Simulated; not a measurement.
# Li8Zn4Si4, r2SCAN: a self-consistent calculation at fixed positions

Program: an electronic-structure code (development build), plane waves with its own PAW datasets. The cell is strained, with displaced atoms. It was generated, and needn't be a real material.

## Input

Lengths are in Å, energies in eV and positions fractional. Keys for the starting density, mixing and convergence are left out.

```yaml
crystal:
  lattice:
    - [4.292529, -0.013562, 0.045132]
    - [-2.15801, 3.709274, -0.110307]
    - [0.17479, -0.392378, 16.648347]
  atoms:
    - { symbol: Li, position: [0.3517, 0.69823, 0.04343] }
    - { symbol: Li, position: [0.683585, 0.357307, 0.961899] }
    - { symbol: Zn, position: [0.990959, 0.007032, 0.382829] }
    - { symbol: Zn, position: [0.986753, 0.000412, 0.609181] }
    - { symbol: Li, position: [0.334437, 0.631236, 0.535423] }
    - { symbol: Li, position: [0.692866, 0.344118, 0.451115] }
    - { symbol: Zn, position: [0.964555, 0.947262, 0.122324] }
    - { symbol: Zn, position: [0.988639, 0.968427, 0.855371] }
    - { symbol: Si, position: [0.289344, 0.590926, 0.875461] }
    - { symbol: Si, position: [0.657792, 0.317842, 0.115001] }
    - { symbol: Li, position: [0.336278, 0.717436, 0.702379] }
    - { symbol: Li, position: [0.725784, 0.366699, 0.289244] }
    - { symbol: Li, position: [0.313505, 0.596082, 0.208653] }
    - { symbol: Li, position: [0.665208, 0.354987, 0.788713] }
    - { symbol: Si, position: [0.342409, 0.687136, 0.378129] }
    - { symbol: Si, position: [0.686057, 0.349996, 0.621956] }
kpoints:
  mp_grid: { grid: [5, 5, 1], shift: [0.5, 0.0, 0.5] }
magnetization:
  spin_polarized: false
scf:
  occupations: { method: fermi_dirac }
  lower_state_search: "off"
hamiltonian:
  pseudopotentials: { kind: paw }
  xc: r2scan
basis:
  ecutwfc: 500
```

## Result

- Free energy: -17504.1628 eV per cell, -1094.0102 eV per atom (its zero depends on the PAW datasets)
- Energy extrapolated to zero smearing: -17504.1355 eV per cell
- Valence electrons: 88
- k-points at the start of the run: 13
- Spin: not polarised

Electrons near each atom are the smooth valence density's integral over a sphere (radii in Å: Li 1.40, Zn 1.40, Si 1.40). The spheres may overlap, only waves up to 11 Å⁻¹ are summed, and the values aren't ionic charges.

| Atom | Electrons |
|---|---|
| Li 1 | 2.78 |
| Li 2 | 2.68 |
| Zn 3 | 11.38 |
| Zn 4 | 11.36 |
| Li 5 | 2.74 |
| Li 6 | 2.78 |
| Zn 7 | 11.39 |
| Zn 8 | 11.36 |
| Si 9 | 3.32 |
| Si 10 | 3.38 |
| Li 11 | 2.61 |
| Li 12 | 2.62 |
| Li 13 | 2.65 |
| Li 14 | 2.77 |
| Si 15 | 3.37 |
| Si 16 | 3.32 |

Long-wave Fourier components of the smooth valence density, as its integral over the cell times exp(-iG·r), in electrons:

| h k l | d, Å | Re | Im |
|---|---|---|---|
| 0 0 1 | 16.632 | -2.17 | 0.48 |
| 0 0 2 | 8.316 | 1.72 | -0.24 |
| 0 0 3 | 5.544 | -5.06 | -3.50 |
| 0 0 4 | 4.158 | -36.9 | -7.22 |
| 1 -1 0 | 3.721 | 25.8 | -0.26 |
| 1 0 0 | 3.703 | 26.9 | 4.49 |
| 0 1 0 | 3.699 | 23.3 | 4.14 |
| 1 -1 1 | 3.664 | -0.15 | -2.49 |
| 0 1 -1 | 3.648 | -2.39 | 1.96 |
| 1 0 -1 | 3.619 | -2.98 | 0.44 |
| 1 0 1 | 3.611 | -1.05 | 1.15 |
| 1 -1 -1 | 3.600 | -2.40 | -3.69 |
| 0 1 1 | 3.576 | -2.05 | 4.25 |
| 1 -1 2 | 3.451 | 1.80 | 0.70 |

This state isn't known to be the ground state.
